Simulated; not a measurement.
# CdTlSe2, a composed functional: a self-consistent calculation at fixed positions

Program: an electronic-structure code (development build), plane waves with its own PAW datasets. The cell is a known structure type with other elements put in, at an estimated volume. It was generated, and needn't be a real material.

## Input

Lengths are in Å, energies in eV and positions fractional. Keys for the starting density, mixing and convergence are left out.

```yaml
crystal:
  lattice:
    - [1.899111, 3.289354, 0.0]
    - [-1.899111, 3.289354, 0.0]
    - [0.0, 0.0, 7.096266]
  atoms:
    - { symbol: Cd, position: [0.0, 0.0, 0.0] }
    - { symbol: Tl, position: [0.0, 0.0, 0.5] }
    - { symbol: Se, position: [0.3333, 0.3334, 0.245] }
    - { symbol: Se, position: [0.6667, 0.6666, 0.755] }
kpoints:
  mp_grid: { grid: [6, 6, 3], shift: [0.0, 0.0, 0.5] }
magnetization:
  spin_polarized: false
scf:
  occupations: { method: cold, width: 0.0483 }
  lower_state_search: "off"
hamiltonian:
  pseudopotentials: { kind: paw }
  xc: { exchange: { rpbe: 0.85, rpw86: 0.15 }, correlation: lyp }
basis:
  ecutwfc: 420
```

## Result

- Free energy: -30677.7464 eV per cell, -7669.4366 eV per atom (its zero depends on the PAW datasets)
- Energy extrapolated to zero smearing: -30677.7457 eV per cell
- Valence electrons: 65
- k-points at the start of the run: 34
- Spin: not polarised

Electrons near each atom are the smooth valence density's integral over a sphere (radii in Å: Cd 1.40, Tl 1.40, Se 1.40). The spheres may overlap, only waves up to 11 Å⁻¹ are summed, and the values aren't ionic charges.

| Atom | Electrons |
|---|---|
| Cd 1 | 18.70 |
| Tl 2 | 11.32 |
| Se 3 | 15.12 |
| Se 4 | 15.12 |

Long-wave Fourier components of the smooth valence density, as its integral over the cell times exp(-iG·r), in electrons:

| h k l | d, Å | Re | Im |
|---|---|---|---|
| 0 0 1 | 7.096 | 7.94 | 0.00 |
| 0 0 2 | 3.548 | -1.21 | 0.00 |
| 0 1 0 | 3.289 | 10.3 | 0.00 |
| 1 0 0 | 3.289 | 10.3 | 0.00 |
| 1 1 0 | 3.289 | 10.3 | 0.00 |
| 0 1 1 | 2.984 | -12.7 | 0.00 |
| 0 1 -1 | 2.984 | 25.0 | 0.00 |
| 1 0 1 | 2.984 | -12.7 | 0.00 |
| 1 0 -1 | 2.984 | 25.0 | 0.00 |
| 1 1 1 | 2.984 | 25.0 | 0.00 |
| 1 1 -1 | 2.984 | -12.7 | 0.00 |
| 0 1 2 | 2.412 | 24.9 | 0.00 |
| 0 1 -2 | 2.412 | 26.9 | 0.00 |
| 1 0 2 | 2.412 | 24.9 | 0.00 |

This state isn't known to be the ground state.
